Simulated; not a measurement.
# Sr2Co, a composed functional: a self-consistent calculation at fixed positions

Program: an electronic-structure code (development build), plane waves with its own PAW datasets. The cell is a known structure type with other elements put in, at an estimated volume. It was generated, and needn't be a real material.

## Input

Lengths are in Å, energies in eV and positions fractional. Keys for the starting density, mixing and convergence are left out.

```yaml
crystal:
  lattice:
    - [1.93178338, 3.34594654, 0.0]
    - [-1.93178338, 3.34594654, 0.0]
    - [-1.93178338, 1.11531213, 6.70560267]
  atoms:
    - { symbol: Sr, position: [0.2639, 0.4722, 0.7917] }
    - { symbol: Sr, position: [0.7361, 0.5278, 0.2083] }
    - { symbol: Co, position: [0.0, 0.0, 0.0], spin: 3.0 }
kpoints:
  mp_grid: { grid: [5, 6, 3], shift: [0, 0, 0] }
magnetization:
  spin_polarized: true
scf:
  occupations: { method: cold, width: 0.1035 }
hamiltonian:
  pseudopotentials: { kind: paw }
  xc:
    exchange: pbe
    correlation: pbe
    exx: { coeff: 0.177, omega: 0.176 }
basis:
  ecutwfc: 420
```

## Result

- Free energy: -12213.8123 eV per cell, -4071.2708 eV per atom (its zero depends on the PAW datasets)
- Energy extrapolated to zero smearing: -12213.8120 eV per cell
- Valence electrons: 37
- k-points at the start of the run: 46
- Spin: collinear
- Total spin moment of the cell: about 1.0 μB

Electrons near each atom are the smooth valence density's integral over a sphere (radii in Å: Sr 1.40, Co 1.39). The spheres may overlap, only waves up to 11 Å⁻¹ are summed, and the values aren't ionic charges. The spin moments are the program's own, from other spheres that don't overlap.

| Atom | Electrons | Spin moment, μB |
|---|---|---|
| Sr 1 | 8.29 | -0.01 |
| Sr 2 | 8.29 | -0.01 |
| Co 3 | 16.82 | 1.12 |

Long-wave Fourier components of the smooth valence density, as its integral over the cell times exp(-iG·r), in electrons:

| h k l | d, Å | Re | Im |
|---|---|---|---|
| 0 0 1 | 6.706 | 20.3 | 0.00 |
| 0 0 2 | 3.353 | 4.34 | 0.00 |
| 0 1 1 | 3.301 | 12.4 | 0.00 |
| 1 1 0 | 3.301 | 12.4 | 0.00 |
| 1 0 0 | 3.301 | 12.5 | 0.00 |
| 0 1 0 | 3.175 | 3.35 | 0.00 |
| 1 1 1 | 3.175 | 3.38 | 0.00 |
| 1 0 -1 | 3.175 | 3.37 | 0.00 |
| 0 1 2 | 2.786 | 20.0 | 0.00 |
| 1 0 1 | 2.786 | 20.2 | 0.00 |
| 1 1 -1 | 2.786 | 20.0 | 0.00 |
| 0 1 -1 | 2.573 | 8.45 | 0.00 |
| 1 0 -2 | 2.573 | 8.39 | 0.00 |
| 1 1 2 | 2.573 | 8.46 | 0.00 |

This state isn't known to be the ground state.
